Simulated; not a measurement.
# YB2, PBE: a self-consistent calculation at fixed positions

Program: an electronic-structure code (development build), plane waves with its own PAW datasets. The cell is strained, with displaced atoms. It was generated, and needn't be a real material.

## Input

Lengths are in Å, energies in eV and positions fractional. Keys for the starting density, mixing and convergence are left out.

```yaml
crystal:
  lattice:
    - [1.57214, 2.829898, -0.01833]
    - [-1.653947, 2.87713, 0.005306]
    - [-0.027551, -0.008765, 3.86429]
  atoms:
    - { symbol: "Y", position: [0.005046, 0.001697, 0.991338] }
    - { symbol: B, position: [0.316717, 0.354413, 0.509894] }
    - { symbol: B, position: [0.681967, 0.675769, 0.5098] }
kpoints:
  mp_grid: { grid: [6, 6, 5], shift: [0.0, 0.0, 0.0] }
magnetization:
  spin_polarized: false
scf:
  occupations: { method: fermi_dirac, width: 0.1298 }
  lower_state_search: "off"
hamiltonian:
  pseudopotentials: { kind: paw }
  xc: pbe
basis:
  ecutwfc: 420
```

## Result

- Free energy: -4162.1833 eV per cell, -1387.3944 eV per atom (its zero depends on the PAW datasets)
- Energy extrapolated to zero smearing: -4162.1494 eV per cell
- Valence electrons: 17
- k-points at the start of the run: 92
- Spin: not polarised

Electrons near each atom are the smooth valence density's integral over a sphere (radii in Å: Y 1.40, B 1.15). The spheres may overlap, only waves up to 11 Å⁻¹ are summed, and the values aren't ionic charges.

| Atom | Electrons |
|---|---|
| Y 1 | 9.18 |
| B 2 | 3.02 |
| B 3 | 3.02 |

Long-wave Fourier components of the smooth valence density, as its integral over the cell times exp(-iG·r), in electrons:

| h k l | d, Å | Re | Im |
|---|---|---|---|
| 0 0 1 | 3.864 | 2.96 | 0.63 |
| 1 1 0 | 2.853 | 3.51 | -0.08 |
| 0 1 0 | 2.843 | 3.56 | 0.08 |
| 1 0 0 | 2.773 | 3.79 | -0.16 |
| 0 1 1 | 2.301 | 4.54 | 0.01 |
| 1 1 -1 | 2.300 | 4.57 | -0.37 |
| 1 1 1 | 2.290 | 4.53 | -0.11 |
| 0 1 -1 | 2.279 | 4.46 | -0.26 |
| 1 0 -1 | 2.269 | 4.19 | -0.25 |
| 1 0 1 | 2.237 | 4.09 | 0.03 |
| 0 0 2 | 1.932 | 3.35 | 0.17 |
| 1 2 0 | 1.659 | 2.04 | -0.15 |
| 2 1 0 | 1.618 | 1.77 | -0.13 |
| 1 -1 0 | 1.612 | 1.74 | -0.02 |

This state isn't known to be the ground state.
